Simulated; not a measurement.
# Pb4Te4, r2SCAN: a self-consistent calculation at fixed positions

Program: an electronic-structure code (development build), plane waves with its own PAW datasets. The cell is disordered. It was generated, and needn't be a real material.

## Input

Lengths are in Å, energies in eV and positions fractional. Keys for the starting density, mixing and convergence are left out.

```yaml
crystal:
  lattice:
    - [6.428503, -0.747845, 0.172946]
    - [1.312652, 6.508385, 0.328675]
    - [-0.342744, 0.141415, 6.900432]
  atoms:
    - { symbol: Pb, position: [0.958374, 0.018141, 0.009493] }
    - { symbol: Pb, position: [0.961584, 0.522041, 0.942225] }
    - { symbol: Pb, position: [0.605141, 0.314457, 0.222535] }
    - { symbol: Pb, position: [0.289429, 0.89347, 0.402774] }
    - { symbol: Te, position: [0.607481, 0.525203, 0.610685] }
    - { symbol: Te, position: [0.395803, 0.715748, 0.975912] }
    - { symbol: Te, position: [0.804557, 0.954077, 0.55048] }
    - { symbol: Te, position: [0.402911, 0.163564, 0.823267] }
kpoints:
  mp_grid: { grid: [3, 3, 3], shift: [0.0, 0.0, 0.0] }
magnetization:
  spin_polarized: false
scf:
  occupations: { method: fermi_dirac, width: 0.0461 }
  lower_state_search: "off"
hamiltonian:
  pseudopotentials: { kind: paw }
  xc: r2scan
basis:
  ecutwfc: 500
```

## Result

- Free energy: -75662.3833 eV per cell, -9457.7979 eV per atom (its zero depends on the PAW datasets)
- Energy extrapolated to zero smearing: -75662.3735 eV per cell
- Valence electrons: 120
- k-points at the start of the run: 14
- Spin: not polarised

Electrons near each atom are the smooth valence density's integral over a sphere (radii in Å: Pb 1.40, Te 1.40). The spheres may overlap, only waves up to 11 Å⁻¹ are summed, and the values aren't ionic charges.

| Atom | Electrons |
|---|---|
| Pb 1 | 11.90 |
| Pb 2 | 11.89 |
| Pb 3 | 11.93 |
| Pb 4 | 11.85 |
| Te 5 | 14.01 |
| Te 6 | 14.05 |
| Te 7 | 14.01 |
| Te 8 | 13.99 |

Long-wave Fourier components of the smooth valence density, as its integral over the cell times exp(-iG·r), in electrons:

| h k l | d, Å | Re | Im |
|---|---|---|---|
| 0 0 1 | 6.895 | 11.5 | 13.1 |
| 0 1 0 | 6.611 | 8.60 | 4.61 |
| 1 0 0 | 6.448 | -18.0 | 7.13 |
| 0 1 1 | 4.927 | -9.60 | -8.21 |
| 1 1 0 | 4.828 | 20.9 | -3.78 |
| 1 0 -1 | 4.782 | 10.7 | -10.7 |
| 1 0 1 | 4.640 | 7.96 | -16.6 |
| 0 1 -1 | 4.631 | -7.47 | -0.64 |
| 1 -1 0 | 4.430 | 2.87 | -13.2 |
| 1 1 1 | 3.998 | -4.89 | -18.6 |
| 1 1 -1 | 3.913 | -2.43 | 15.7 |
| 1 -1 -1 | 3.837 | -10.8 | -7.31 |
| 1 -1 1 | 3.626 | -13.0 | 14.6 |
| 0 0 2 | 3.447 | 23.8 | 4.55 |

This state isn't known to be the ground state.
